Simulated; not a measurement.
# I6PdRb2, PBE: a self-consistent calculation at fixed positions

Program: an electronic-structure code (development build), plane waves with its own PAW datasets. The cell is strained, with displaced atoms. It was generated, and needn't be a real material.

## Input

Lengths are in Å, energies in eV and positions fractional. Keys for the starting density, mixing and convergence are left out.

```yaml
crystal:
  lattice:
    - [0.008303, 5.616965, 5.593955]
    - [5.614565, 0.003028, 5.59923]
    - [5.606301, 5.613975, 0.011292]
  atoms:
    - { symbol: I, position: [0.754837, 0.233704, 0.231363] }
    - { symbol: I, position: [0.247741, 0.759945, 0.234274] }
    - { symbol: I, position: [0.236478, 0.757553, 0.767234] }
    - { symbol: I, position: [0.763682, 0.238725, 0.764696] }
    - { symbol: I, position: [0.24339, 0.244003, 0.749067] }
    - { symbol: I, position: [0.762897, 0.75725, 0.229127] }
    - { symbol: Pd, position: [0.992478, 0.000593, 0.0013] }
    - { symbol: Rb, position: [0.246225, 0.249213, 0.245214] }
    - { symbol: Rb, position: [0.750251, 0.745041, 0.747035] }
kpoints:
  mp_grid: { grid: [3, 3, 3], shift: [0.5, 0.5, 0.5] }
magnetization:
  spin_polarized: false
scf:
  occupations: { method: fermi_dirac }
  lower_state_search: "off"
hamiltonian:
  pseudopotentials: { kind: paw }
  xc: pbe
basis:
  ecutwfc: 420
```

## Result

- Free energy: -58591.6746 eV per cell, -6510.1861 eV per atom (its zero depends on the PAW datasets)
- Energy extrapolated to zero smearing: -58591.6352 eV per cell
- Valence electrons: 138
- k-points at the start of the run: 14
- Spin: not polarised

Electrons near each atom are the smooth valence density's integral over a sphere (radii in Å: I 1.40, Pd 1.40, Rb 1.40). The spheres may overlap, only waves up to 11 Å⁻¹ are summed, and the values aren't ionic charges.

| Atom | Electrons |
|---|---|
| I 1 | 15.11 |
| I 2 | 15.08 |
| I 3 | 15.09 |
| I 4 | 15.10 |
| I 5 | 15.07 |
| I 6 | 15.09 |
| Pd 7 | 17.34 |
| Rb 8 | 7.44 |
| Rb 9 | 7.44 |

Long-wave Fourier components of the smooth valence density, as its integral over the cell times exp(-iG·r), in electrons:

| h k l | d, Å | Re | Im |
|---|---|---|---|
| 1 1 1 | 6.479 | 23.5 | 0.77 |
| 0 1 0 | 6.475 | 21.5 | 0.01 |
| 1 0 0 | 6.466 | 21.4 | 0.69 |
| 0 0 1 | 6.462 | 24.4 | 0.03 |
| 1 0 1 | 5.614 | 30.8 | 3.37 |
| 0 1 1 | 5.606 | 31.0 | 0.39 |
| 1 1 0 | 5.591 | 30.6 | 1.62 |
| 1 1 2 | 3.967 | 0.82 | 3.10 |
| 1 -1 0 | 3.967 | 0.23 | 1.23 |
| 1 2 1 | 3.965 | 0.52 | -2.48 |
| 2 1 1 | 3.964 | 0.02 | 4.93 |
| 0 1 -1 | 3.959 | 0.36 | 2.32 |
| 1 0 -1 | 3.953 | 0.44 | 1.27 |
| 2 1 2 | 3.386 | 12.8 | 1.73 |

This state isn't known to be the ground state.
